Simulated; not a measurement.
# Na2Fe2O4, r2SCAN: a self-consistent calculation at fixed positions

Program: an electronic-structure code (development build), plane waves with its own PAW datasets. The cell matches entry 1010644 of the Crystallography Open Database, at 1.013 times its volume per atom.

## Input

Lengths are in Å, energies in eV and positions fractional. Keys for the starting density, mixing and convergence are left out.

```yaml
crystal:
  lattice:
    - [5.61436002, 0.0, 0.0]
    - [4.79570799, 2.91927638, 0.0]
    - [9.59141598, 2.68971032, 5.18210451]
  atoms:
    - { symbol: Na, position: [0.0, 0.0, 0.0] }
    - { symbol: Na, position: [0.0, 0.0, 0.5] }
    - { symbol: Fe, position: [0.5, 0.5, 0.25] }
    - { symbol: Fe, position: [0.5, 0.5, 0.75] }
    - { symbol: O, position: [0.222, 0.222, 0.111] }
    - { symbol: O, position: [0.222, 0.222, 0.611] }
    - { symbol: O, position: [0.778, 0.778, 0.389] }
    - { symbol: O, position: [0.778, 0.778, 0.889] }
kpoints:
  mp_grid: { grid: [7, 7, 4], shift: [0.5, 0.5, 0.5] }
magnetization:
  spin_polarized: true
scf:
  occupations: { method: fermi_dirac, width: 0.0109 }
hamiltonian:
  pseudopotentials: { kind: paw }
  xc: r2scan
basis:
  ecutwfc: 500
```

## Result

- Free energy: -14225.6561 eV per cell, -1778.2070 eV per atom (its zero depends on the PAW datasets)
- Energy extrapolated to zero smearing: -14225.6561 eV per cell
- Valence electrons: 74
- k-points at the start of the run: 98 (the crystal's symmetry wasn't imposed)
- Spin: collinear
- Total spin moment of the cell: about 0.0 μB

Electrons near each atom are the smooth valence density's integral over a sphere (radii in Å: Na 1.40, Fe 1.40, O 0.95). The spheres may overlap, only waves up to 11 Å⁻¹ are summed, and the values aren't ionic charges. The spin moments are the program's own, from other spheres that don't overlap.

| Atom | Electrons | Spin moment, μB |
|---|---|---|
| Na 1 | 8.39 | 0.00 |
| Na 2 | 8.39 | 0.00 |
| Fe 3 | 16.31 | 3.79 |
| Fe 4 | 16.31 | -3.79 |
| O 5 | 5.80 | 0.09 |
| O 6 | 5.80 | -0.09 |
| O 7 | 5.80 | 0.09 |
| O 8 | 5.80 | -0.09 |

Long-wave Fourier components of the smooth valence density, as its integral over the cell times exp(-iG·r), in electrons:

| h k l | d, Å | Re | Im |
|---|---|---|---|
| 1 1 2 | 5.335 | -23.3 | 0.00 |
| 2 2 4 | 2.667 | 25.1 | 0.00 |
| 1 0 0 | 2.591 | -5.14 | 0.00 |
| 0 0 2 | 2.591 | -5.13 | 0.00 |
| 0 1 0 | 2.591 | -5.14 | 0.00 |
| 0 1 2 | 2.495 | 17.4 | 0.00 |
| 1 1 0 | 2.495 | 17.4 | 0.00 |
| 1 0 2 | 2.495 | 17.4 | 0.00 |
| 2 1 2 | 2.195 | 40.2 | 0.00 |
| 1 1 4 | 2.195 | 40.1 | 0.00 |
| 1 2 2 | 2.195 | 40.2 | 0.00 |
| 2 2 2 | 2.030 | 3.32 | 0.00 |
| 2 1 4 | 2.030 | 3.35 | 0.00 |
| 1 2 4 | 2.030 | 3.35 | 0.00 |

This state isn't known to be the ground state.
